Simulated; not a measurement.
# Dy4In2Ge4, r2SCAN: a self-consistent calculation at fixed positions

Program: an electronic-structure code (development build), plane waves with its own PAW datasets. The cell matches entry 4000652 of the Crystallography Open Database, at 1.009 times its volume per atom.

## Input

Lengths are in Å, energies in eV and positions fractional. Keys for the starting density, mixing and convergence are left out.

```yaml
crystal:
  lattice:
    - [7.31837098, 0.0, 0.0]
    - [0.0, 7.31837098, 0.0]
    - [0.0, 0.0, 4.18212689]
  atoms:
    - { symbol: Dy, position: [0.17813, 0.67813, 0.5], spin: 5.0 }
    - { symbol: Dy, position: [0.32187, 0.17813, 0.5], spin: -5.0 }
    - { symbol: Dy, position: [0.82187, 0.32187, 0.5], spin: 5.0 }
    - { symbol: Dy, position: [0.67813, 0.82187, 0.5], spin: -5.0 }
    - { symbol: In, position: [0.0, 0.0, 0.0] }
    - { symbol: In, position: [0.5, 0.5, 0.0] }
    - { symbol: Ge, position: [0.37847, 0.87847, 0.0] }
    - { symbol: Ge, position: [0.12153, 0.37847, 0.0] }
    - { symbol: Ge, position: [0.62153, 0.12153, 0.0] }
    - { symbol: Ge, position: [0.87847, 0.62153, 0.0] }
kpoints:
  mp_grid: { grid: [3, 3, 4], shift: [0.0, 0.0, 0.0] }
magnetization:
  spin_polarized: true
scf:
  occupations: { method: fermi_dirac }
hamiltonian:
  pseudopotentials: { kind: paw }
  xc: r2scan
basis:
  ecutwfc: 500
```

## Result

- Free energy: -70915.9978 eV per cell, -7091.5998 eV per atom (its zero depends on the PAW datasets)
- Energy extrapolated to zero smearing: -70915.8375 eV per cell
- Valence electrons: 162
- k-points at the start of the run: 19 (the crystal's symmetry wasn't imposed)
- Spin: collinear
- Total spin moment of the cell: about 0.0 μB

Electrons near each atom are the smooth valence density's integral over a sphere (radii in Å: Dy 1.40, In 1.40, Ge 1.40). The spheres may overlap, only waves up to 11 Å⁻¹ are summed, and the values aren't ionic charges. The spin moments are the program's own, from other spheres that don't overlap.

| Atom | Electrons | Spin moment, μB |
|---|---|---|
| Dy 1 | 17.82 | 4.76 |
| Dy 2 | 17.82 | -4.76 |
| Dy 3 | 17.82 | 4.76 |
| Dy 4 | 17.82 | -4.76 |
| In 5 | 11.44 | 0.00 |
| In 6 | 11.44 | 0.00 |
| Ge 7 | 13.19 | 0.00 |
| Ge 8 | 13.19 | 0.00 |
| Ge 9 | 13.19 | 0.00 |
| Ge 10 | 13.19 | 0.00 |

Long-wave Fourier components of the smooth valence density, as its integral over the cell times exp(-iG·r), in electrons:

| h k l | d, Å | Re | Im |
|---|---|---|---|
| 1 1 0 | 5.175 | -16.9 | 0.00 |
| 1 -1 0 | 5.175 | -16.9 | 0.00 |
| 0 0 1 | 4.182 | 3.49 | 0.00 |
| 0 2 0 | 3.659 | -15.7 | 0.00 |
| 2 0 0 | 3.659 | -15.7 | 0.00 |
| 1 2 0 | 3.273 | -9.26 | 0.00 |
| 1 -2 0 | 3.273 | 9.26 | 0.00 |
| 2 1 0 | 3.273 | 9.26 | 0.00 |
| 2 -1 0 | 3.273 | -9.26 | 0.00 |
| 1 1 1 | 3.253 | 5.12 | 0.00 |
| 1 1 -1 | 3.253 | 5.12 | 0.00 |
| 1 -1 1 | 3.253 | 5.12 | 0.00 |
| 1 -1 -1 | 3.253 | 5.12 | 0.00 |
| 0 2 1 | 2.754 | 44.6 | 0.00 |

This state isn't known to be the ground state. An open f shell has many self-consistent states, and a run often ends in a higher one.
